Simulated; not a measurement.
# Mo6Se8, r2SCAN: a self-consistent calculation at fixed positions

Program: an electronic-structure code (development build), plane waves with its own PAW datasets. The cell is disordered. It was generated, and needn't be a real material.

## Input

Lengths are in Å, energies in eV and positions fractional. Keys for the starting density, mixing and convergence are left out.

```yaml
crystal:
  lattice:
    - [6.017512, -0.255253, -0.347308]
    - [-0.38707, 7.211205, 0.417694]
    - [-0.117329, 0.47453, 7.174342]
  atoms:
    - { symbol: Mo, position: [0.973063, 0.458385, 0.979343] }
    - { symbol: Mo, position: [0.544275, 0.735856, 0.004975] }
    - { symbol: Mo, position: [0.691903, 0.140118, 0.807887] }
    - { symbol: Mo, position: [0.929299, 0.070562, 0.19838] }
    - { symbol: Mo, position: [0.065108, 0.409078, 0.409006] }
    - { symbol: Mo, position: [0.221767, 0.038035, 0.569801] }
    - { symbol: Se, position: [0.596357, 0.918893, 0.433893] }
    - { symbol: Se, position: [0.156947, 0.751201, 0.195637] }
    - { symbol: Se, position: [0.278308, 0.045549, 0.965183] }
    - { symbol: Se, position: [0.6019, 0.312175, 0.442397] }
    - { symbol: Se, position: [0.688057, 0.603802, 0.629761] }
    - { symbol: Se, position: [0.228936, 0.646631, 0.681868] }
    - { symbol: Se, position: [0.403862, 0.354123, 0.110277] }
    - { symbol: Se, position: [0.946312, 0.831221, 0.830362] }
kpoints:
  mp_grid: { grid: [3, 3, 3], shift: [0.5, 0.5, 0.5] }
magnetization:
  spin_polarized: false
scf:
  occupations: { method: fermi_dirac }
  lower_state_search: "off"
hamiltonian:
  pseudopotentials: { kind: paw }
  xc: r2scan
basis:
  ecutwfc: 500
```

## Result

- Free energy: -73616.5851 eV per cell, -5258.3275 eV per atom (its zero depends on the PAW datasets)
- Energy extrapolated to zero smearing: -73616.3208 eV per cell
- Valence electrons: 212
- k-points at the start of the run: 14
- Spin: not polarised

Electrons near each atom are the smooth valence density's integral over a sphere (radii in Å: Mo 1.40, Se 1.40). The spheres may overlap, only waves up to 11 Å⁻¹ are summed, and the values aren't ionic charges.

| Atom | Electrons |
|---|---|
| Mo 1 | 12.20 |
| Mo 2 | 12.18 |
| Mo 3 | 12.19 |
| Mo 4 | 12.20 |
| Mo 5 | 12.19 |
| Mo 6 | 12.21 |
| Se 7 | 14.94 |
| Se 8 | 15.04 |
| Se 9 | 15.11 |
| Se 10 | 14.97 |
| Se 11 | 14.93 |
| Se 12 | 15.01 |
| Se 13 | 14.97 |
| Se 14 | 15.17 |

Long-wave Fourier components of the smooth valence density, as its integral over the cell times exp(-iG·r), in electrons:

| h k l | d, Å | Re | Im |
|---|---|---|---|
| 0 1 0 | 7.148 | 6.72 | 10.6 |
| 0 0 1 | 7.120 | 5.67 | 5.32 |
| 1 0 0 | 5.991 | 0.02 | -8.61 |
| 0 1 1 | 5.370 | -12.9 | 5.80 |
| 1 -1 0 | 4.810 | -8.16 | -12.9 |
| 0 1 -1 | 4.772 | 25.6 | 3.74 |
| 1 0 -1 | 4.738 | 23.0 | -16.0 |
| 1 0 1 | 4.444 | 2.28 | -13.5 |
| 1 1 0 | 4.400 | 5.38 | 8.48 |
| 1 -1 -1 | 4.254 | -2.82 | -4.65 |
| 1 1 1 | 3.785 | 7.36 | 0.52 |
| 1 -1 1 | 3.763 | 22.0 | -3.02 |
| 1 1 -1 | 3.702 | -2.90 | 7.39 |
| 0 2 0 | 3.574 | 0.91 | 2.19 |

This state isn't known to be the ground state.
